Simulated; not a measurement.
# AlCu2Mn, a composed functional: a self-consistent calculation at fixed positions

Program: an electronic-structure code (development build), plane waves with its own PAW datasets. The cell is strained, with displaced atoms. It was generated, and needn't be a real material.

## Input

Lengths are in Å, energies in eV and positions fractional. Keys for the starting density, mixing and convergence are left out.

```yaml
crystal:
  lattice:
    - [-0.041704, 2.857444, 2.840713]
    - [2.933651, -0.031256, 2.830266]
    - [2.915648, 2.828993, -0.013253]
  atoms:
    - { symbol: Al, position: [0.99622, 0.949708, 0.988093], spin: 0.0 }
    - { symbol: Cu, position: [0.242449, 0.320928, 0.225577], spin: 1.0 }
    - { symbol: Cu, position: [0.79124, 0.740446, 0.749204], spin: 1.0 }
    - { symbol: Mn, position: [0.432897, 0.487888, 0.487439], spin: 4.5 }
kpoints:
  mp_grid: { grid: [5, 5, 5], shift: [0, 0, 0] }
magnetization:
  spin_polarized: true
scf:
  occupations: { method: fermi_dirac, width: 0.0592 }
hamiltonian:
  pseudopotentials: { kind: paw }
  xc: { preset: r2scan0, exx: 0.249 }
basis:
  ecutwfc: 500
```

## Result

- Free energy: -17699.5301 eV per cell, -4424.8825 eV per atom (its zero depends on the PAW datasets)
- Energy extrapolated to zero smearing: -17699.5295 eV per cell
- Valence electrons: 56
- k-points at the start of the run: 63
- Spin: collinear
- Total spin moment of the cell: about 4.0 μB

Electrons near each atom are the smooth valence density's integral over a sphere (radii in Å: Al 1.40, Cu 1.40, Mn 1.40). The spheres may overlap, only waves up to 11 Å⁻¹ are summed, and the values aren't ionic charges. The spin moments are the program's own, from other spheres that don't overlap.

| Atom | Electrons | Spin moment, μB |
|---|---|---|
| Al 1 | 2.81 | -0.04 |
| Cu 2 | 19.33 | 0.10 |
| Cu 3 | 19.20 | 0.07 |
| Mn 4 | 14.88 | 3.65 |

Long-wave Fourier components of the smooth valence density, as its integral over the cell times exp(-iG·r), in electrons:

| h k l | d, Å | Re | Im |
|---|---|---|---|
| 1 0 0 | 3.357 | -4.58 | -5.04 |
| 0 1 0 | 3.341 | -17.8 | 0.92 |
| 0 0 1 | 3.314 | -7.90 | -0.63 |
| 1 1 1 | 3.294 | -7.72 | -5.84 |
| 0 1 1 | 2.945 | -17.8 | 5.08 |
| 1 0 1 | 2.858 | -18.6 | 5.65 |
| 1 1 0 | 2.842 | -17.9 | 13.4 |
| 1 -1 0 | 2.072 | 28.6 | 4.53 |
| 1 0 -1 | 2.054 | 29.9 | -1.69 |
| 1 2 1 | 2.037 | 26.2 | -4.38 |
| 1 1 2 | 2.030 | 28.7 | 1.33 |
| 0 1 -1 | 2.017 | 28.3 | -5.89 |
| 2 1 1 | 2.014 | 25.4 | -1.02 |
| 1 -1 -1 | 1.779 | -13.3 | -1.76 |

This state isn't known to be the ground state.
